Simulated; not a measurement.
# ClBi2F4Tm, a composed functional: a self-consistent calculation at fixed positions

Program: an electronic-structure code (development build), plane waves with its own PAW datasets. The cell is a known structure type with other elements put in, then strained and with its atoms displaced. It was generated, and needn't be a real material.

## Input

Lengths are in Å, energies in eV and positions fractional. Keys for the starting density, mixing and convergence are left out.

```yaml
crystal:
  lattice:
    - [3.950105, 0.001231, -0.006549]
    - [0.001231, 3.97088, -0.002339]
    - [-0.015151, -0.005412, 9.19086]
  atoms:
    - { symbol: Cl, position: [0.987593, 0.958828, 0.500023] }
    - { symbol: Bi, position: [0.558437, 0.489231, 0.692204] }
    - { symbol: Bi, position: [0.493777, 0.518753, 0.291002] }
    - { symbol: F, position: [0.51851, 0.010437, 0.854034] }
    - { symbol: F, position: [0.033842, 0.510514, 0.856351] }
    - { symbol: F, position: [0.516154, 0.988474, 0.137616] }
    - { symbol: F, position: [0.033709, 0.490041, 0.168515] }
    - { symbol: Tm, position: [0.004551, 0.046959, 0.000845] }
kpoints:
  mp_grid: { grid: [5, 5, 2], shift: [0.0, 0.0, 0.5] }
magnetization:
  spin_polarized: false
scf:
  occupations: { method: fermi_dirac }
  lower_state_search: standard
hamiltonian:
  pseudopotentials: { kind: paw }
  xc: { exchange: r2scan, correlation: pbesol }
basis:
  ecutwfc: 500
```

## Result

- Free energy: -42121.4837 eV per cell, -5265.1855 eV per atom (its zero depends on the PAW datasets)
- Energy extrapolated to zero smearing: -42121.2875 eV per cell
- Valence electrons: 88
- k-points at the start of the run: 25
- Spin: not polarised

Electrons near each atom are the smooth valence density's integral over a sphere (radii in Å: Cl 1.28, Bi 1.40, F 0.96, Tm 1.40). The spheres may overlap, only waves up to 11 Å⁻¹ are summed, and the values aren't ionic charges.

| Atom | Electrons |
|---|---|
| Cl 1 | 6.17 |
| Bi 2 | 12.57 |
| Bi 3 | 12.67 |
| F 4 | 6.76 |
| F 5 | 6.77 |
| F 6 | 6.78 |
| F 7 | 6.80 |
| Tm 8 | 20.87 |

Long-wave Fourier components of the smooth valence density, as its integral over the cell times exp(-iG·r), in electrons:

| h k l | d, Å | Re | Im |
|---|---|---|---|
| 0 0 1 | 9.191 | 22.9 | -0.89 |
| 0 0 2 | 4.595 | -0.67 | -1.42 |
| 0 1 0 | 3.971 | 2.04 | -3.50 |
| 1 0 0 | 3.950 | 3.20 | 1.78 |
| 0 1 -1 | 3.647 | 17.4 | -6.97 |
| 0 1 1 | 3.644 | 20.6 | -5.30 |
| 1 0 -1 | 3.634 | 21.2 | -2.68 |
| 1 0 1 | 3.625 | 13.9 | -2.26 |
| 0 0 3 | 3.064 | 4.60 | 3.47 |
| 0 1 -2 | 3.006 | 33.9 | -4.50 |
| 0 1 2 | 3.003 | 32.2 | -3.57 |
| 1 0 -2 | 3.000 | 27.8 | -3.03 |
| 1 0 2 | 2.991 | 31.9 | 0.07 |
| 1 1 0 | 2.801 | 10.9 | -3.15 |

This state isn't known to be the ground state.
